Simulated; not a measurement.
# Ru6Pb4As2, PBE: a self-consistent calculation at fixed positions

Program: an electronic-structure code (development build), plane waves with its own PAW datasets. The cell is a known structure type with other elements put in, then strained and with its atoms displaced. It was generated, and needn't be a real material.

## Input

Lengths are in Å, energies in eV and positions fractional. Keys for the starting density, mixing and convergence are left out.

```yaml
crystal:
  lattice:
    - [5.899934, 3.414149, 0.012553]
    - [5.876952, -3.374432, 0.004945]
    - [-0.008571, -0.00644, -5.863234]
  atoms:
    - { symbol: Ru, position: [0.95003, 0.049985, 0.980034] }
    - { symbol: Ru, position: [0.052072, 0.956268, 0.476603] }
    - { symbol: Pb, position: [0.657311, 0.983493, 0.677406] }
    - { symbol: Pb, position: [0.342761, 0.011196, 0.191242] }
    - { symbol: Pb, position: [0.002977, 0.349519, 0.69661] }
    - { symbol: Pb, position: [0.981023, 0.66128, 0.193104] }
    - { symbol: As, position: [0.288923, 0.704958, 0.796629] }
    - { symbol: As, position: [0.708199, 0.287115, 0.293437] }
    - { symbol: Ru, position: [0.419591, 0.335135, 0.012187] }
    - { symbol: Ru, position: [0.585045, 0.658392, 0.495491] }
    - { symbol: Ru, position: [0.673304, 0.587131, 0.995767] }
    - { symbol: Ru, position: [0.331428, 0.425274, 0.50568] }
kpoints:
  mp_grid: { grid: [3, 3, 3], shift: [0.5, 0.5, 0.0] }
magnetization:
  spin_polarized: false
scf:
  occupations: { method: fermi_dirac }
  lower_state_search: "off"
hamiltonian:
  pseudopotentials: { kind: paw }
  xc: pbe
basis:
  ecutwfc: 420
```

## Result

- Free energy: -92607.0934 eV per cell, -7717.2578 eV per atom (its zero depends on the PAW datasets)
- Energy extrapolated to zero smearing: -92606.8605 eV per cell
- Valence electrons: 182
- k-points at the start of the run: 14
- Spin: not polarised

Electrons near each atom are the smooth valence density's integral over a sphere (radii in Å: Ru 1.40, Pb 1.40, As 1.40). The spheres may overlap, only waves up to 11 Å⁻¹ are summed, and the values aren't ionic charges.

| Atom | Electrons |
|---|---|
| Ru 1 | 15.14 |
| Ru 2 | 15.14 |
| Pb 3 | 12.12 |
| Pb 4 | 12.16 |
| Pb 5 | 12.17 |
| Pb 6 | 12.16 |
| As 7 | 14.39 |
| As 8 | 14.45 |
| Ru 9 | 15.11 |
| Ru 10 | 15.13 |
| Ru 11 | 15.13 |
| Ru 12 | 15.11 |

Long-wave Fourier components of the smooth valence density, as its integral over the cell times exp(-iG·r), in electrons:

| h k l | d, Å | Re | Im |
|---|---|---|---|
| 1 0 0 | 5.899 | -7.31 | 1.48 |
| 1 1 0 | 5.888 | 26.4 | -0.28 |
| 0 1 0 | 5.864 | -8.92 | 0.78 |
| 0 0 1 | 5.863 | -0.41 | -1.28 |
| 1 0 -1 | 4.165 | -6.29 | 3.37 |
| 1 1 -1 | 4.161 | -1.57 | -0.03 |
| 1 0 1 | 4.151 | 7.99 | 5.47 |
| 1 1 1 | 4.149 | -0.03 | -0.44 |
| 0 1 1 | 4.147 | -7.95 | -6.29 |
| 0 1 -1 | 4.145 | 7.72 | -2.84 |
| 2 1 0 | 3.408 | 27.3 | -3.14 |
| 1 -1 0 | 3.394 | 19.2 | -0.28 |
| 1 2 0 | 3.388 | 26.6 | -2.09 |
| 2 1 -1 | 2.951 | -39.6 | 0.62 |

This state isn't known to be the ground state.
